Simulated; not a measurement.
# YSi, PBE: a self-consistent calculation at fixed positions

Program: an electronic-structure code (development build), plane waves with its own PAW datasets. The cell is a known structure type with other elements put in, then strained and with its atoms displaced. It was generated, and needn't be a real material.

## Input

Lengths are in Å, energies in eV and positions fractional. Keys for the starting density, mixing and convergence are left out.

```yaml
crystal:
  lattice:
    - [0.008729, 2.857183, 2.872731]
    - [2.883368, 0.000632, 2.880829]
    - [2.890867, 2.872779, -0.006867]
  atoms:
    - { symbol: "Y", position: [0.51075, 0.506628, 0.466492] }
    - { symbol: Si, position: [0.01715, 0.009446, 0.962968] }
kpoints:
  mp_grid: { grid: [5, 5, 5], shift: [0.5, 0.0, 0.5] }
magnetization:
  spin_polarized: false
scf:
  occupations: { method: fermi_dirac }
  lower_state_search: "off"
hamiltonian:
  pseudopotentials: { kind: paw }
  xc: pbe
basis:
  ecutwfc: 420
```

## Result

- Free energy: -4485.4316 eV per cell, -2242.7158 eV per atom (its zero depends on the PAW datasets)
- Energy extrapolated to zero smearing: -4485.4004 eV per cell
- Valence electrons: 15
- k-points at the start of the run: 63
- Spin: not polarised

Electrons near each atom are the smooth valence density's integral over a sphere (radii in Å: Y 1.40, Si 1.40). The spheres may overlap, only waves up to 11 Å⁻¹ are summed, and the values aren't ionic charges.

| Atom | Electrons |
|---|---|
| Y 1 | 8.94 |
| Si 2 | 3.28 |

Long-wave Fourier components of the smooth valence density, as its integral over the cell times exp(-iG·r), in electrons:

| h k l | d, Å | Re | Im |
|---|---|---|---|
| 0 0 1 | 3.332 | -4.34 | -0.89 |
| 1 1 1 | 3.322 | -4.40 | -0.50 |
| 0 1 0 | 3.321 | -4.42 | 0.16 |
| 1 0 0 | 3.308 | -4.41 | 0.24 |
| 0 1 1 | 2.883 | 5.83 | 1.00 |
| 1 1 0 | 2.880 | 5.86 | -0.70 |
| 1 0 1 | 2.865 | 5.78 | 0.81 |
| 1 2 1 | 2.038 | 3.02 | 0.18 |
| 1 1 2 | 2.038 | 2.86 | 0.92 |
| 1 0 -1 | 2.037 | 2.90 | -0.83 |
| 0 1 -1 | 2.036 | 2.90 | -0.75 |
| 1 -1 0 | 2.026 | 2.97 | -0.08 |
| 2 1 1 | 2.026 | 2.96 | 0.10 |
| 0 1 2 | 1.740 | -2.07 | -0.83 |

This state isn't known to be the ground state.
